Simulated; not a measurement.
# Cu4NiSi2S7, r2SCAN: a self-consistent calculation at fixed positions

Program: an electronic-structure code (development build), plane waves with its own PAW datasets. The cell is a slab in vacuum. It was generated, and needn't be a real material.

## Input

Lengths are in Å, energies in eV and positions fractional. Keys for the starting density, mixing and convergence are left out.

```yaml
crystal:
  lattice:
    - [7.719502, 0.0, 0.0]
    - [1.217497, -6.62026, 0.0]
    - [0.0, 0.0, 21.03021699]
  atoms:
    - { symbol: Cu, position: [0.865757, 0.225765, 0.53403932] }
    - { symbol: Cu, position: [0.162666, 0.500016, 0.44937327] }
    - { symbol: Ni, position: [0.004049, 0.720947, 0.59581967] }
    - { symbol: Cu, position: [0.562307, 0.259123, 0.41107316] }
    - { symbol: Cu, position: [0.435972, 0.445205, 0.58504656] }
    - { symbol: Si, position: [0.702825, 0.749211, 0.46830157] }
    - { symbol: Si, position: [0.332444, 0.978741, 0.50573332] }
    - { symbol: S, position: [0.64824, 0.566912, 0.40418033] }
    - { symbol: S, position: [0.394259, 0.301831, 0.48617255] }
    - { symbol: S, position: [0.785662, 0.073785, 0.45237747] }
    - { symbol: S, position: [0.212606, 0.84186, 0.41751865] }
    - { symbol: S, position: [0.920965, 0.553055, 0.50678678] }
    - { symbol: S, position: [0.103582, 0.032365, 0.58106924] }
    - { symbol: S, position: [0.545139, 0.767123, 0.54295232] }
kpoints:
  mp_grid: { grid: [3, 3, 1], shift: [0.5, 0.5, 0.0] }
magnetization:
  spin_polarized: false
scf:
  occupations: { method: fermi_dirac, width: 0.0445 }
  lower_state_search: "off"
hamiltonian:
  pseudopotentials: { kind: paw }
  xc: r2scan
efield:
  axis: 3
  dipole_correction: true
  amplitude: 0.192
basis:
  ecutwfc: 500
```

## Result

- Free energy: -39986.0507 eV per cell, -2856.1465 eV per atom (its zero depends on the PAW datasets)
- Energy extrapolated to zero smearing: -39986.0224 eV per cell
- Valence electrons: 144
- k-points at the start of the run: 5
- Spin: not polarised

Electrons near each atom are the smooth valence density's integral over a sphere (radii in Å: Cu 1.40, Ni 1.38, Si 1.40, S 1.32). The spheres may overlap, only waves up to 11 Å⁻¹ are summed, and the values aren't ionic charges.

| Atom | Electrons |
|---|---|
| Cu 1 | 18.61 |
| Cu 2 | 18.59 |
| Ni 3 | 17.16 |
| Cu 4 | 18.94 |
| Cu 5 | 18.06 |
| Si 6 | 4.47 |
| Si 7 | 3.44 |
| S 8 | 5.59 |
| S 9 | 5.65 |
| S 10 | 5.47 |
| S 11 | 5.17 |
| S 12 | 5.59 |
| S 13 | 5.31 |
| S 14 | 5.68 |

Long-wave Fourier components of the smooth valence density, as its integral over the cell times exp(-iG·r), in electrons:

| h k l | d, Å | Re | Im |
|---|---|---|---|
| 0 0 1 | 21.030 | -129 | 3.22 |
| 0 0 2 | 10.515 | 90.3 | -5.22 |
| 1 0 0 | 7.592 | 1.77 | -0.51 |
| 1 0 1 | 7.141 | -0.20 | 11.8 |
| 1 0 -1 | 7.141 | -5.60 | -11.8 |
| 0 0 3 | 7.010 | -40.0 | 5.16 |
| 0 1 0 | 6.620 | -31.0 | -16.3 |
| 0 1 1 | 6.315 | 17.6 | 15.3 |
| 0 1 -1 | 6.315 | 37.4 | 17.2 |
| 1 0 2 | 6.155 | 3.08 | -17.4 |
| 1 0 -2 | 6.155 | 8.74 | 20.1 |
| 0 1 2 | 5.602 | -2.63 | -14.9 |
| 0 1 -2 | 5.602 | -33.9 | -16.8 |
| 1 1 0 | 5.508 | 23.4 | 38.5 |

This state isn't known to be the ground state.
